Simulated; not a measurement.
# Bi2As2Sn8, PBE: a self-consistent calculation at fixed positions

Program: an electronic-structure code (development build), plane waves with its own PAW datasets. The cell is a known structure type with other elements put in, at an estimated volume. It was generated, and needn't be a real material.

## Input

Lengths are in Å, energies in eV and positions fractional. Keys for the starting density, mixing and convergence are left out.

```yaml
crystal:
  lattice:
    - [0.0, 6.176092, 0.0]
    - [6.176092, 0.0, 0.0]
    - [3.088046, 3.088046, -7.112232]
  atoms:
    - { symbol: Bi, position: [0.5, 0.5, 0.0] }
    - { symbol: Bi, position: [0.25, 0.75, 0.5] }
    - { symbol: As, position: [0.0, 0.0, 0.0] }
    - { symbol: As, position: [0.75, 0.25, 0.5] }
    - { symbol: Sn, position: [0.229, 0.293, 0.84] }
    - { symbol: Sn, position: [0.043, 0.181, 0.34] }
    - { symbol: Sn, position: [0.931, 0.867, 0.84] }
    - { symbol: Sn, position: [0.617, 0.479, 0.34] }
    - { symbol: Sn, position: [0.521, 0.957, 0.66] }
    - { symbol: Sn, position: [0.707, 0.069, 0.16] }
    - { symbol: Sn, position: [0.819, 0.383, 0.66] }
    - { symbol: Sn, position: [0.133, 0.771, 0.16] }
kpoints:
  mp_grid: { grid: [3, 3, 3], shift: [0.0, 0.0, 0.5] }
magnetization:
  spin_polarized: false
scf:
  occupations: { method: fermi_dirac }
  lower_state_search: "off"
hamiltonian:
  pseudopotentials: { kind: paw }
  xc: pbe
basis:
  ecutwfc: 420
```

## Result

- Free energy: -82659.6379 eV per cell, -6888.3032 eV per atom (its zero depends on the PAW datasets)
- Energy extrapolated to zero smearing: -82659.5417 eV per cell
- Valence electrons: 172
- k-points at the start of the run: 6
- Spin: not polarised

Electrons near each atom are the smooth valence density's integral over a sphere (radii in Å: Bi 1.40, As 1.40, Sn 1.40). The spheres may overlap, only waves up to 11 Å⁻¹ are summed, and the values aren't ionic charges.

| Atom | Electrons |
|---|---|
| Bi 1 | 12.89 |
| Bi 2 | 12.89 |
| As 3 | 17.23 |
| As 4 | 17.23 |
| Sn 5 | 12.95 |
| Sn 6 | 12.95 |
| Sn 7 | 12.95 |
| Sn 8 | 12.95 |
| Sn 9 | 12.95 |
| Sn 10 | 12.95 |
| Sn 11 | 12.95 |
| Sn 12 | 12.95 |

Long-wave Fourier components of the smooth valence density, as its integral over the cell times exp(-iG·r), in electrons:

| h k l | d, Å | Re | Im |
|---|---|---|---|
| 0 1 0 | 5.665 | 13.8 | -13.8 |
| 0 1 1 | 5.665 | 13.8 | 13.8 |
| 1 0 0 | 5.665 | 13.8 | 13.8 |
| 1 0 1 | 5.665 | 13.8 | -13.8 |
| 0 1 2 | 3.761 | 9.78 | -9.78 |
| 0 1 -1 | 3.761 | 9.78 | 9.78 |
| 1 0 2 | 3.761 | 9.78 | 9.78 |
| 1 0 -1 | 3.761 | 9.78 | -9.78 |
| 1 1 0 | 3.722 | 47.6 | 0.00 |
| 1 1 2 | 3.722 | 47.6 | 0.00 |
| 1 -1 1 | 3.722 | 47.6 | 0.00 |
| 1 -1 -1 | 3.722 | 47.6 | 0.00 |
| 0 0 2 | 3.556 | 9.08 | 0.00 |
| 0 2 1 | 3.088 | -2.81 | 0.00 |

This state isn't known to be the ground state.
